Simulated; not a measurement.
# Ge8K2, r2SCAN: a self-consistent calculation at fixed positions

Program: an electronic-structure code (development build), plane waves with its own PAW datasets. The cell is a known structure type with other elements put in, at an estimated volume. It was generated, and needn't be a real material.

## Input

Lengths are in Å, energies in eV and positions fractional. Keys for the starting density, mixing and convergence are left out.

```yaml
crystal:
  lattice:
    - [0.0, 4.660393, 0.0]
    - [5.450987, -2.330196, 0.0]
    - [-1.703342, 2.330196, -8.200683]
  atoms:
    - { symbol: Ge, position: [0.1536, 0.9606, 0.6534] }
    - { symbol: Ge, position: [0.8464, 0.0394, 0.3466] }
    - { symbol: Ge, position: [0.4227, 0.2696, 0.4242] }
    - { symbol: Ge, position: [0.5773, 0.7304, 0.5758] }
    - { symbol: Ge, position: [0.4382, 0.773, 0.8966] }
    - { symbol: Ge, position: [0.5618, 0.227, 0.1034] }
    - { symbol: K, position: [0.1651, 0.6234, 0.2932] }
    - { symbol: K, position: [0.8349, 0.3766, 0.7068] }
    - { symbol: Ge, position: [0.1546, 0.2579, 0.9487] }
    - { symbol: Ge, position: [0.8454, 0.7421, 0.0513] }
kpoints:
  mp_grid: { grid: [4, 4, 3], shift: [0.0, 0.5, 0.5] }
magnetization:
  spin_polarized: false
scf:
  occupations: { method: fermi_dirac }
  lower_state_search: "off"
hamiltonian:
  pseudopotentials: { kind: paw }
  xc: r2scan
basis:
  ecutwfc: 500
```

## Result

- Free energy: -37506.3994 eV per cell, -3750.6399 eV per atom (its zero depends on the PAW datasets)
- Energy extrapolated to zero smearing: -37506.3415 eV per cell
- Valence electrons: 130
- k-points at the start of the run: 24
- Spin: not polarised

Electrons near each atom are the smooth valence density's integral over a sphere (radii in Å: Ge 1.40, K 1.40). The spheres may overlap, only waves up to 11 Å⁻¹ are summed, and the values aren't ionic charges.

| Atom | Electrons |
|---|---|
| Ge 1 | 12.87 |
| Ge 2 | 12.87 |
| Ge 3 | 12.97 |
| Ge 4 | 12.97 |
| Ge 5 | 12.85 |
| Ge 6 | 12.85 |
| K 7 | 7.94 |
| K 8 | 7.94 |
| Ge 9 | 12.82 |
| Ge 10 | 12.82 |

Long-wave Fourier components of the smooth valence density, as its integral over the cell times exp(-iG·r), in electrons:

| h k l | d, Å | Re | Im |
|---|---|---|---|
| 0 0 1 | 8.201 | 3.20 | 0.00 |
| 0 1 0 | 5.337 | 12.7 | 0.00 |
| 0 1 -1 | 4.958 | 6.68 | 0.00 |
| 1 0 0 | 4.218 | -8.84 | 0.00 |
| 1 -1 1 | 4.218 | -8.83 | 0.00 |
| 0 1 1 | 4.108 | -18.6 | 0.00 |
| 0 0 2 | 4.100 | 18.4 | 0.00 |
| 1 0 1 | 4.054 | 15.0 | 0.00 |
| 1 -1 0 | 4.054 | 15.0 | 0.00 |
| 0 1 -2 | 3.627 | -12.0 | 0.00 |
| 1 0 -1 | 3.507 | -6.73 | 0.00 |
| 1 -1 2 | 3.507 | -6.73 | 0.00 |
| 1 0 2 | 3.240 | -0.67 | 0.00 |
| 1 -1 -1 | 3.240 | -0.68 | 0.00 |

This state isn't known to be the ground state.
